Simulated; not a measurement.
# Rh8B4, PBE: a self-consistent calculation at fixed positions

Program: an electronic-structure code (development build), plane waves with its own PAW datasets. The cell is a slab in vacuum. It was generated, and needn't be a real material.

## Input

Lengths are in Å, energies in eV and positions fractional. Keys for the starting density, mixing and convergence are left out.

```yaml
crystal:
  lattice:
    - [3.883994, 0.0, 0.0]
    - [0.167853, 7.468965, 0.0]
    - [0.0, 0.0, 16.64282]
  atoms:
    - { symbol: Rh, position: [0.277329, 0.561739, 0.195901] }
    - { symbol: Rh, position: [0.789198, 0.1032, 0.234819] }
    - { symbol: Rh, position: [0.25619, 0.969381, 0.054569] }
    - { symbol: Rh, position: [0.699507, 0.434482, 0.090331] }
    - { symbol: Rh, position: [0.267166, 0.19104, 0.14457] }
    - { symbol: Rh, position: [0.746421, 0.726763, 0.280559] }
    - { symbol: Rh, position: [0.273848, 0.326122, 0.282368] }
    - { symbol: Rh, position: [0.783009, 0.851344, 0.146806] }
    - { symbol: B, position: [0.372298, 0.605305, 0.038158] }
    - { symbol: B, position: [0.71989, 0.145515, 0.040136] }
    - { symbol: B, position: [0.226033, 0.930264, 0.200913] }
    - { symbol: B, position: [0.750169, 0.451618, 0.216907] }
kpoints:
  mp_grid: { grid: [5, 3, 1], shift: [0.5, 0.5, 0.0] }
magnetization:
  spin_polarized: false
scf:
  occupations: { method: fermi_dirac }
  lower_state_search: "off"
hamiltonian:
  pseudopotentials: { kind: paw }
  xc: pbe
basis:
  ecutwfc: 420
```

## Result

- Free energy: -51834.0767 eV per cell, -4319.5064 eV per atom (its zero depends on the PAW datasets)
- Energy extrapolated to zero smearing: -51833.8216 eV per cell
- Valence electrons: 148
- k-points at the start of the run: 8
- Spin: not polarised

Electrons near each atom are the smooth valence density's integral over a sphere (radii in Å: Rh 1.40, B 1.15). The spheres may overlap, only waves up to 11 Å⁻¹ are summed, and the values aren't ionic charges.

| Atom | Electrons |
|---|---|
| Rh 1 | 16.62 |
| Rh 2 | 16.44 |
| Rh 3 | 16.39 |
| Rh 4 | 16.43 |
| Rh 5 | 16.68 |
| Rh 6 | 16.11 |
| Rh 7 | 16.35 |
| Rh 8 | 16.55 |
| B 9 | 2.36 |
| B 10 | 2.34 |
| B 11 | 2.82 |
| B 12 | 2.93 |

Long-wave Fourier components of the smooth valence density, as its integral over the cell times exp(-iG·r), in electrons:

| h k l | d, Å | Re | Im |
|---|---|---|---|
| 0 0 1 | 16.643 | 58.0 | -113 |
| 0 0 2 | 8.321 | -46.4 | -61.1 |
| 0 1 0 | 7.469 | 3.91 | -7.38 |
| 0 1 1 | 6.814 | 3.46 | -1.71 |
| 0 1 -1 | 6.814 | 15.1 | -4.55 |
| 0 1 2 | 5.558 | 5.14 | -5.63 |
| 0 1 -2 | 5.558 | 12.9 | 9.96 |
| 0 0 3 | 5.548 | -21.6 | 8.06 |
| 0 1 3 | 4.454 | -2.03 | -6.13 |
| 0 1 -3 | 4.454 | -0.31 | 8.60 |
| 0 0 4 | 4.161 | 9.04 | -10.7 |
| 1 0 0 | 3.883 | -5.78 | -0.31 |
| 1 0 1 | 3.781 | -1.47 | -2.10 |
| 1 0 -1 | 3.781 | -7.47 | -7.03 |

This state isn't known to be the ground state.
